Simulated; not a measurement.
# Be16O16, r2SCAN +U: a self-consistent calculation at fixed positions

Program: an electronic-structure code (development build), plane waves with its own PAW datasets. The cell is a slab in vacuum. It was generated, and needn't be a real material.

## Input

Lengths are in Å, energies in eV and positions fractional. Keys for the starting density, mixing and convergence are left out.

```yaml
crystal:
  lattice:
    - [10.86901, 0.0, 0.0]
    - [-5.434505, 9.41283877, 0.0]
    - [0.0, 0.0, 12.0]
  atoms:
    - { symbol: Be, position: [0.014776938, 0.007388469, 0.5] }
    - { symbol: Be, position: [0.0, 0.25, 0.5] }
    - { symbol: Be, position: [0.0, 0.5, 0.5] }
    - { symbol: Be, position: [0.0, 0.75, 0.5] }
    - { symbol: Be, position: [0.25, 0.0, 0.5] }
    - { symbol: Be, position: [0.25, 0.25, 0.5] }
    - { symbol: Be, position: [0.25, 0.5, 0.5] }
    - { symbol: Be, position: [0.25, 0.75, 0.5] }
    - { symbol: Be, position: [0.5, 0.0, 0.5] }
    - { symbol: Be, position: [0.5, 0.25, 0.5] }
    - { symbol: Be, position: [0.5, 0.5, 0.5] }
    - { symbol: Be, position: [0.5, 0.75, 0.5] }
    - { symbol: Be, position: [0.742611531, 0.007388469, 0.5] }
    - { symbol: Be, position: [0.75, 0.25, 0.5] }
    - { symbol: Be, position: [0.75, 0.5, 0.5] }
    - { symbol: Be, position: [0.742611531, 0.735223062, 0.5] }
    - { symbol: O, position: [0.083333333, 0.166666667, 0.5] }
    - { symbol: O, position: [0.083333333, 0.416666667, 0.5] }
    - { symbol: O, position: [0.083333333, 0.666666667, 0.5] }
    - { symbol: O, position: [0.083333333, 0.916666667, 0.5] }
    - { symbol: O, position: [0.333333333, 0.166666667, 0.5] }
    - { symbol: O, position: [0.333333333, 0.416666667, 0.5] }
    - { symbol: O, position: [0.333333333, 0.666666667, 0.5] }
    - { symbol: O, position: [0.333333333, 0.916666667, 0.5] }
    - { symbol: O, position: [0.583333333, 0.166666667, 0.5] }
    - { symbol: O, position: [0.583333333, 0.416666667, 0.5] }
    - { symbol: O, position: [0.583333333, 0.666666667, 0.5] }
    - { symbol: O, position: [0.583333333, 0.916666667, 0.5] }
    - { symbol: O, position: [0.833333333, 0.166666667, 0.5] }
    - { symbol: O, position: [0.833333333, 0.416666667, 0.5] }
    - { symbol: O, position: [0.833333333, 0.666666667, 0.5] }
    - { symbol: O, position: [0.833333333, 0.916666667, 0.5], spin: 1.0 }
kpoints:
  mp_grid: { grid: [2, 2, 1], shift: [0.0, 0.0, 0.0] }
magnetization:
  spin_polarized: true
scf:
  occupations: { method: gaussian, width: 0.0162 }
hamiltonian:
  pseudopotentials: { kind: paw }
  xc: r2scan
  hubbard:
    projectors: all-electron-ortho-atomic
    sites: [{ species: O, l: p, u_eff: 7.22 }]
basis:
  ecutwfc: 500
total_charge: 1
```

## Result

- Free energy: -10613.6360 eV per cell, -331.6761 eV per atom (its zero depends on the PAW datasets)
- Energy extrapolated to zero smearing: -10613.6360 eV per cell
- Valence electrons: 127
- k-points at the start of the run: 2
- Spin: collinear
- Total spin moment of the cell: about 1.0 μB

Electrons near each atom are the smooth valence density's integral over a sphere (radii in Å: Be 1.31, O 0.95). The spheres may overlap, only waves up to 11 Å⁻¹ are summed, and the values aren't ionic charges. The spin moments are the program's own, from other spheres that don't overlap.

| Atom | Electrons | Spin moment, μB |
|---|---|---|
| Be 1 | 4.42 | 0.00 |
| Be 2 | 4.31 | 0.00 |
| Be 3 | 4.33 | 0.00 |
| Be 4 | 4.31 | 0.00 |
| Be 5 | 4.32 | 0.00 |
| Be 6 | 4.32 | 0.00 |
| Be 7 | 4.33 | 0.00 |
| Be 8 | 4.33 | 0.00 |
| Be 9 | 4.32 | 0.00 |
| Be 10 | 4.31 | 0.00 |
| Be 11 | 4.32 | 0.00 |
| Be 12 | 4.31 | 0.00 |
| Be 13 | 4.42 | 0.00 |
| Be 14 | 4.32 | 0.00 |
| Be 15 | 4.32 | 0.00 |
| Be 16 | 4.42 | 0.00 |
| O 17 | 6.01 | 0.00 |
| O 18 | 5.99 | 0.00 |
| O 19 | 5.99 | 0.00 |
| O 20 | 6.01 | 0.00 |
| O 21 | 5.99 | 0.00 |
| O 22 | 5.99 | 0.00 |
| O 23 | 5.99 | 0.00 |
| O 24 | 5.99 | 0.00 |
| O 25 | 5.99 | 0.00 |
| O 26 | 5.99 | 0.00 |
| O 27 | 6.01 | 0.00 |
| O 28 | 6.01 | 0.00 |
| O 29 | 6.01 | 0.00 |
| O 30 | 5.99 | 0.00 |
| O 31 | 6.01 | 0.00 |
| O 32 | 5.57 | 0.71 |

Long-wave Fourier components of the smooth valence density, as its integral over the cell times exp(-iG·r), in electrons:

| h k l | d, Å | Re | Im |
|---|---|---|---|
| 0 0 1 | 12.000 | -123 | 0.00 |
| 0 1 0 | 9.413 | -0.58 | -0.39 |
| 1 0 0 | 9.413 | -0.39 | -0.58 |
| 1 -1 0 | 9.413 | -0.58 | -0.39 |
| 0 1 1 | 7.406 | 0.52 | 0.35 |
| 0 1 -1 | 7.406 | 0.52 | 0.35 |
| 1 0 1 | 7.406 | 0.35 | 0.52 |
| 1 0 -1 | 7.406 | 0.35 | 0.52 |
| 1 -1 1 | 7.406 | 0.52 | 0.35 |
| 1 -1 -1 | 7.406 | 0.52 | 0.35 |
| 0 0 2 | 6.000 | 113 | 0.00 |
| 1 1 0 | 5.434 | 0.00 | -0.73 |
| 1 -2 0 | 5.434 | -0.73 | 0.00 |
| 2 -1 0 | 5.434 | 0.00 | -0.73 |

This state isn't known to be the ground state.
